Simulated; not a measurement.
# Pt4In2Ce4, PBE: a self-consistent calculation at fixed positions

Program: an electronic-structure code (development build), plane waves with its own PAW datasets. The cell is a known structure type with other elements put in, at an estimated volume. It was generated, and needn't be a real material.

## Input

Lengths are in Å, energies in eV and positions fractional. Keys for the starting density, mixing and convergence are left out.

```yaml
crystal:
  lattice:
    - [5.150334, 3.004529, 0.0]
    - [5.150334, -3.004529, 0.0]
    - [1.897779, 0.0, -8.110342]
  atoms:
    - { symbol: Pt, position: [0.27382, 0.99836, 0.99744] }
    - { symbol: Pt, position: [0.00164, 0.72618, 0.50256] }
    - { symbol: Pt, position: [0.72618, 0.00164, 0.00256] }
    - { symbol: Pt, position: [0.99836, 0.27382, 0.49744] }
    - { symbol: In, position: [0.1312, 0.8688, 0.75] }
    - { symbol: In, position: [0.8688, 0.1312, 0.25] }
    - { symbol: Ce, position: [0.49302, 0.21062, 0.64778] }
    - { symbol: Ce, position: [0.78938, 0.50698, 0.85222] }
    - { symbol: Ce, position: [0.50698, 0.78938, 0.35222] }
    - { symbol: Ce, position: [0.21062, 0.49302, 0.14778] }
kpoints:
  mp_grid: { grid: [4, 4, 3], shift: [0.0, 0.0, 0.5] }
magnetization:
  spin_polarized: false
scf:
  occupations: { method: fermi_dirac }
  lower_state_search: "off"
hamiltonian:
  pseudopotentials: { kind: paw }
  xc: pbe
basis:
  ecutwfc: 420
```

## Result

- Free energy: -87598.5370 eV per cell, -8759.8537 eV per atom (its zero depends on the PAW datasets)
- Energy extrapolated to zero smearing: -87597.9861 eV per cell
- Valence electrons: 146
- k-points at the start of the run: 17
- Spin: not polarised

Electrons near each atom are the smooth valence density's integral over a sphere (radii in Å: Pt 1.40, In 1.40, Ce 1.40). The spheres may overlap, only waves up to 11 Å⁻¹ are summed, and the values aren't ionic charges.

| Atom | Electrons |
|---|---|
| Pt 1 | 16.95 |
| Pt 2 | 16.95 |
| Pt 3 | 16.95 |
| Pt 4 | 16.95 |
| In 5 | 11.62 |
| In 6 | 11.62 |
| Ce 7 | 9.26 |
| Ce 8 | 9.26 |
| Ce 9 | 9.26 |
| Ce 10 | 9.26 |

Long-wave Fourier components of the smooth valence density, as the integral over the cell of the density times exp(-iG·r), in electrons:

| h k l | d, Å | Re | Im |
|---|---|---|---|
| 0 1 0 | 5.155 | 27.4 | 0.00 |
| 1 0 0 | 5.155 | 27.4 | 0.00 |
| 1 1 0 | 5.015 | 3.17 | 0.00 |
| 0 1 1 | 4.601 | 17.8 | 0.00 |
| 1 0 1 | 4.601 | -17.8 | 0.00 |
| 0 1 -1 | 4.137 | 25.3 | 0.00 |
| 1 0 -1 | 4.137 | -25.3 | 0.00 |
| 0 0 2 | 4.055 | 27.6 | 0.00 |
| 1 1 2 | 3.577 | 0.73 | 0.00 |
| 0 1 2 | 3.386 | 1.56 | 0.00 |
| 1 0 2 | 3.386 | 1.56 | 0.00 |
| 0 1 -2 | 3.020 | 18.5 | 0.00 |
| 1 0 -2 | 3.020 | 18.5 | 0.00 |
| 1 -1 0 | 3.005 | -11.9 | 0.00 |

This state isn't known to be the ground state. Spin polarisation was switched off, and a magnetic state may lie much lower.
